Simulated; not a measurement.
# Ru2Sb4, PBE: a self-consistent calculation at fixed positions

Program: an electronic-structure code (development build), plane waves with its own PAW datasets. The cell is strained, with displaced atoms. It was generated, and needn't be a real material.

## Input

Lengths are in Å, energies in eV and positions fractional. Keys for the starting density, mixing and convergence are left out.

```yaml
crystal:
  lattice:
    - [5.87898, -0.084281, 0.029067]
    - [-0.094519, 6.740151, -0.088379]
    - [0.015526, -0.042095, 3.150372]
  atoms:
    - { symbol: Ru, position: [0.997713, 0.008845, 0.967221] }
    - { symbol: Ru, position: [0.495736, 0.484755, 0.49045] }
    - { symbol: Sb, position: [0.177035, 0.351282, 0.989251] }
    - { symbol: Sb, position: [0.842736, 0.622453, 0.002578] }
    - { symbol: Sb, position: [0.690628, 0.145883, 0.462882] }
    - { symbol: Sb, position: [0.325243, 0.844107, 0.516033] }
kpoints:
  mp_grid: { grid: [3, 3, 6], shift: [0.5, 0.0, 0.0] }
magnetization:
  spin_polarized: false
scf:
  occupations: { method: fermi_dirac }
  lower_state_search: "off"
hamiltonian:
  pseudopotentials: { kind: paw }
  xc: pbe
basis:
  ecutwfc: 420
```

## Result

- Free energy: -37696.0862 eV per cell, -6282.6810 eV per atom (its zero depends on the PAW datasets)
- Energy extrapolated to zero smearing: -37696.0724 eV per cell
- Valence electrons: 92
- k-points at the start of the run: 28
- Spin: not polarised

Electrons near each atom are the smooth valence density's integral over a sphere (radii in Å: Ru 1.40, Sb 1.40). The spheres may overlap, only waves up to 11 Å⁻¹ are summed, and the values aren't ionic charges.

| Atom | Electrons |
|---|---|
| Ru 1 | 15.36 |
| Ru 2 | 15.36 |
| Sb 3 | 13.39 |
| Sb 4 | 13.23 |
| Sb 5 | 13.30 |
| Sb 6 | 13.19 |

Long-wave Fourier components of the smooth valence density, as its integral over the cell times exp(-iG·r), in electrons:

| h k l | d, Å | Re | Im |
|---|---|---|---|
| 0 1 0 | 6.736 | -1.87 | -3.13 |
| 1 0 0 | 5.877 | 2.18 | -0.44 |
| 1 -1 0 | 4.492 | 10.3 | 0.79 |
| 1 1 0 | 4.368 | 14.0 | 0.37 |
| 0 2 0 | 3.368 | 12.3 | 0.01 |
| 0 0 1 | 3.149 | 0.09 | 0.74 |
| 1 -2 0 | 2.958 | -28.3 | 7.88 |
| 2 0 0 | 2.938 | -1.27 | 3.03 |
| 1 2 0 | 2.887 | 30.6 | -1.37 |
| 0 1 -1 | 2.882 | -1.02 | -2.51 |
| 0 1 1 | 2.825 | -4.34 | 0.48 |
| 1 0 1 | 2.787 | 36.1 | 2.63 |
| 1 0 -1 | 2.765 | 29.6 | -3.16 |
| 2 -1 0 | 2.722 | 19.2 | -2.63 |

This state isn't known to be the ground state.
